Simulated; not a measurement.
# B3N6LiSr4, a composed functional: a self-consistent calculation at fixed positions

Program: an electronic-structure code (development build), plane waves with its own PAW datasets. The cell is strained, with displaced atoms. It was generated, and needn't be a real material.

## Input

Lengths are in Å, energies in eV and positions fractional. Keys for the starting density, mixing and convergence are left out.

```yaml
crystal:
  lattice:
    - [-3.713565, 3.731396, 3.818584]
    - [3.96705, -3.688872, 4.029544]
    - [3.749327, 3.724634, -3.77606]
  atoms:
    - { symbol: B, position: [0.973476, 0.492377, 0.48073] }
    - { symbol: B, position: [0.497455, 0.998167, 0.485039] }
    - { symbol: B, position: [0.509803, 0.49562, 0.001661] }
    - { symbol: "N", position: [0.019162, 0.340449, 0.338375] }
    - { symbol: "N", position: [0.308142, 0.99431, 0.321343] }
    - { symbol: "N", position: [0.977996, 0.656835, 0.67664] }
    - { symbol: "N", position: [0.690452, 0.04143, 0.721832] }
    - { symbol: "N", position: [0.334707, 0.323202, 0.992879] }
    - { symbol: "N", position: [0.691379, 0.66607, 0.981792] }
    - { symbol: Li, position: [0.997357, 0.993883, 0.005223] }
    - { symbol: Sr, position: [0.51502, 0.493969, 0.49428] }
    - { symbol: Sr, position: [0.493153, 0.005764, 0.996113] }
    - { symbol: Sr, position: [0.997522, 0.997056, 0.520776] }
    - { symbol: Sr, position: [0.006524, 0.497354, 0.994072] }
kpoints:
  mp_grid: { grid: [4, 3, 4], shift: [0.0, 0.0, 0.5] }
magnetization:
  spin_polarized: false
scf:
  occupations: { method: fermi_dirac, width: 0.0481 }
  lower_state_search: "off"
hamiltonian:
  pseudopotentials: { kind: paw }
  xc: { exchange: { pbe: 0.22, slater: 0.78 }, correlation: pbesol }
basis:
  ecutwfc: 420
```

## Result

- Free energy: -16651.9896 eV per cell, -1189.4278 eV per atom (its zero depends on the PAW datasets)
- Energy extrapolated to zero smearing: -16651.9896 eV per cell
- Valence electrons: 82
- k-points at the start of the run: 24
- Spin: not polarised

Electrons near each atom are the smooth valence density's integral over a sphere (radii in Å: B 1.15, N 1.02, Li 1.40, Sr 1.40). The spheres may overlap, only waves up to 11 Å⁻¹ are summed, and the values aren't ionic charges.

| Atom | Electrons |
|---|---|
| B 1 | 4.33 |
| B 2 | 4.07 |
| B 3 | 4.04 |
| N 4 | 4.99 |
| N 5 | 5.02 |
| N 6 | 4.98 |
| N 7 | 4.83 |
| N 8 | 5.03 |
| N 9 | 4.85 |
| Li 10 | 2.63 |
| Sr 11 | 8.06 |
| Sr 12 | 8.05 |
| Sr 13 | 8.03 |
| Sr 14 | 8.08 |

Long-wave Fourier components of the smooth valence density, as its integral over the cell times exp(-iG·r), in electrons:

| h k l | d, Å | Re | Im |
|---|---|---|---|
| 0 1 0 | 5.681 | -0.21 | -1.84 |
| 1 0 0 | 5.430 | 2.12 | 1.16 |
| 0 0 1 | 5.381 | 2.28 | 1.96 |
| 0 1 -1 | 5.372 | 1.33 | -0.66 |
| 1 -1 0 | 5.334 | 0.82 | -3.29 |
| 1 0 -1 | 5.323 | 2.32 | -1.05 |
| 1 1 -1 | 3.918 | -5.32 | 1.66 |
| 1 -1 -1 | 3.852 | -5.32 | 0.40 |
| 1 -1 1 | 3.728 | -5.45 | 0.56 |
| 1 1 0 | 3.251 | -10.5 | 0.06 |
| 0 1 1 | 3.221 | -7.88 | 0.62 |
| 0 2 -1 | 3.215 | -12.5 | -0.90 |
| 1 -2 0 | 3.189 | -11.4 | -0.51 |
| 1 0 1 | 3.137 | -12.8 | 0.65 |

This state isn't known to be the ground state.
